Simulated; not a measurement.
# Ba2CaWO6, a composed functional: a self-consistent calculation at fixed positions

Program: an electronic-structure code (development build), plane waves with its own PAW datasets. The cell is a slab in vacuum. It was generated, and needn't be a real material.

## Input

Lengths are in Å, energies in eV and positions fractional. Keys for the starting density, mixing and convergence are left out.

```yaml
crystal:
  lattice:
    - [5.774326, 0.0, 0.0]
    - [2.864421, -5.018848, 0.0]
    - [0.0, 0.0, 20.8781377]
  atoms:
    - { symbol: Ba, position: [0.837156, 0.741725, 0.42308425] }
    - { symbol: Ba, position: [0.466287, 0.461056, 0.53892363] }
    - { symbol: Ca, position: [0.119431, 0.138776, 0.4721509] }
    - { symbol: W, position: [0.738126, 0.845664, 0.59287557] }
    - { symbol: O, position: [0.33668, 0.753346, 0.4144351] }
    - { symbol: O, position: [0.9549, 0.484747, 0.53926401] }
    - { symbol: O, position: [0.47614, 0.964814, 0.53132274] }
    - { symbol: O, position: [0.28933, 0.291952, 0.40712444] }
    - { symbol: O, position: [0.771826, 0.285495, 0.41775993] }
    - { symbol: O, position: [0.979907, 0.9258, 0.54059344] }
kpoints:
  mp_grid: { grid: [4, 4, 1], shift: [0.0, 0.5, 0.0] }
magnetization:
  spin_polarized: false
scf:
  occupations: { method: fermi_dirac }
  lower_state_search: "off"
hamiltonian:
  pseudopotentials: { kind: paw }
  xc:
    exchange: { pbe: { weight: 1.0, kappa: 1.082, mu: 0.2066 } }
    correlation: lda
efield:
  axis: 3
  dipole_correction: true
  amplitude: -0.156
basis:
  ecutwfc: 420
```

## Result

- Free energy: -27754.4327 eV per cell, -2775.4433 eV per atom (its zero depends on the PAW datasets)
- Energy extrapolated to zero smearing: -27754.1841 eV per cell
- Valence electrons: 80
- k-points at the start of the run: 8
- Spin: not polarised

Electrons near each atom are the smooth valence density's integral over a sphere (radii in Å: Ba 1.40, Ca 1.40, W 1.40, O 0.95). The spheres may overlap, only waves up to 11 Å⁻¹ are summed, and the values aren't ionic charges.

| Atom | Electrons |
|---|---|
| Ba 1 | 7.38 |
| Ba 2 | 7.39 |
| Ca 3 | 9.08 |
| W 4 | 12.54 |
| O 5 | 5.39 |
| O 6 | 5.61 |
| O 7 | 5.74 |
| O 8 | 5.43 |
| O 9 | 5.44 |
| O 10 | 5.64 |

Long-wave Fourier components of the smooth valence density, as the integral over the cell of the density times exp(-iG·r), in electrons:

| h k l | d, Å | Re | Im |
|---|---|---|---|
| 0 0 1 | 20.878 | -71.9 | -1.55 |
| 0 0 2 | 10.439 | 50.8 | 2.32 |
| 0 0 3 | 6.959 | -24.1 | -1.39 |
| 0 0 4 | 5.220 | 0.34 | -1.72 |
| 0 1 0 | 5.019 | 6.69 | 5.36 |
| 1 0 0 | 5.015 | 3.85 | 6.26 |
| 1 1 0 | 4.995 | -10.0 | 0.17 |
| 0 1 1 | 4.880 | -12.1 | -0.55 |
| 0 1 -1 | 4.880 | -0.04 | -7.47 |
| 1 0 1 | 4.876 | -11.1 | -5.55 |
| 1 0 -1 | 4.876 | 3.04 | -3.78 |
| 1 1 1 | 4.858 | 4.02 | -3.67 |
| 1 1 -1 | 4.858 | 12.8 | 5.34 |
| 0 1 2 | 4.523 | 14.6 | -4.67 |

This state isn't known to be the ground state.
